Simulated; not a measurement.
# NiO2H2, PBE0: a self-consistent calculation at fixed positions

Program: an electronic-structure code (development build), plane waves with its own PAW datasets. The cell is strained, with displaced atoms. It was generated, and needn't be a real material.

## Input

Lengths are in Å, energies in eV and positions fractional. Keys for the starting density, mixing and convergence are left out.

```yaml
crystal:
  lattice:
    - [3.131927, -0.014125, 0.002355]
    - [-1.578196, 2.749304, 0.014565]
    - [0.003468, 0.026776, 4.596946]
  atoms:
    - { symbol: Ni, position: [0.004284, 0.020304, 0.003575], spin: 2.0 }
    - { symbol: O, position: [0.352891, 0.687877, 0.209755], spin: 0.0 }
    - { symbol: O, position: [0.664978, 0.337896, 0.790873], spin: 0.0 }
    - { symbol: H, position: [0.302297, 0.636712, 0.463591], spin: 0.0 }
    - { symbol: H, position: [0.656705, 0.324899, 0.543103], spin: 0.0 }
kpoints:
  mp_grid: { grid: [4, 4, 2], shift: [0, 0, 0] }
magnetization:
  spin_polarized: true
scf:
  occupations: { method: fermi_dirac, width: 0.031 }
hamiltonian:
  pseudopotentials: { kind: paw }
  xc: pbe0
basis:
  ecutwfc: 420
```

## Result

The hybrid ran on the mesh above. Its free energy and density were then corrected to a 7×7×4 mesh, by adding the change that a PBE run showed between the two meshes.

- Free energy: -7003.9839 eV per cell, -1400.7968 eV per atom (its zero depends on the PAW datasets)
- Valence electrons: 32
- k-points at the start of the run: 20
- Spin: collinear
- Total spin moment of the cell: about 2.0 μB

Electrons near each atom are the smooth valence density's integral over a sphere (radii in Å: Ni 1.38, O 0.95, H 0.66). The spheres may overlap, only waves up to 11 Å⁻¹ are summed, and the values aren't ionic charges. The spin moments are the program's own, from other spheres that don't overlap.

| Atom | Electrons | Spin moment, μB |
|---|---|---|
| Ni 1 | 17.71 | 1.71 |
| O 2 | 5.75 | 0.08 |
| O 3 | 5.76 | 0.07 |
| H 4 | 0.67 | 0.00 |
| H 5 | 0.71 | 0.00 |

Long-wave Fourier components of the smooth valence density, as its integral over the cell times exp(-iG·r), in electrons:

| h k l | d, Å | Re | Im |
|---|---|---|---|
| 0 0 1 | 4.597 | 16.9 | -0.32 |
| 0 1 0 | 2.742 | 8.48 | -1.39 |
| 1 -1 0 | 2.730 | 8.27 | 1.18 |
| 1 0 0 | 2.709 | 7.79 | -0.13 |
| 0 1 1 | 2.367 | 17.8 | -2.18 |
| 1 -1 -1 | 2.352 | 4.80 | 1.28 |
| 0 1 -1 | 2.343 | 4.81 | -0.65 |
| 1 -1 1 | 2.343 | 17.6 | 1.03 |
| 1 0 1 | 2.341 | 5.02 | -0.18 |
| 1 0 -1 | 2.327 | 17.0 | -0.25 |
| 0 0 2 | 2.298 | 5.84 | -0.52 |
| 0 1 2 | 1.772 | 12.9 | -2.00 |
| 1 -1 -2 | 1.762 | 9.35 | 1.37 |
| 1 0 2 | 1.759 | 9.85 | -0.70 |

This state isn't known to be the ground state.
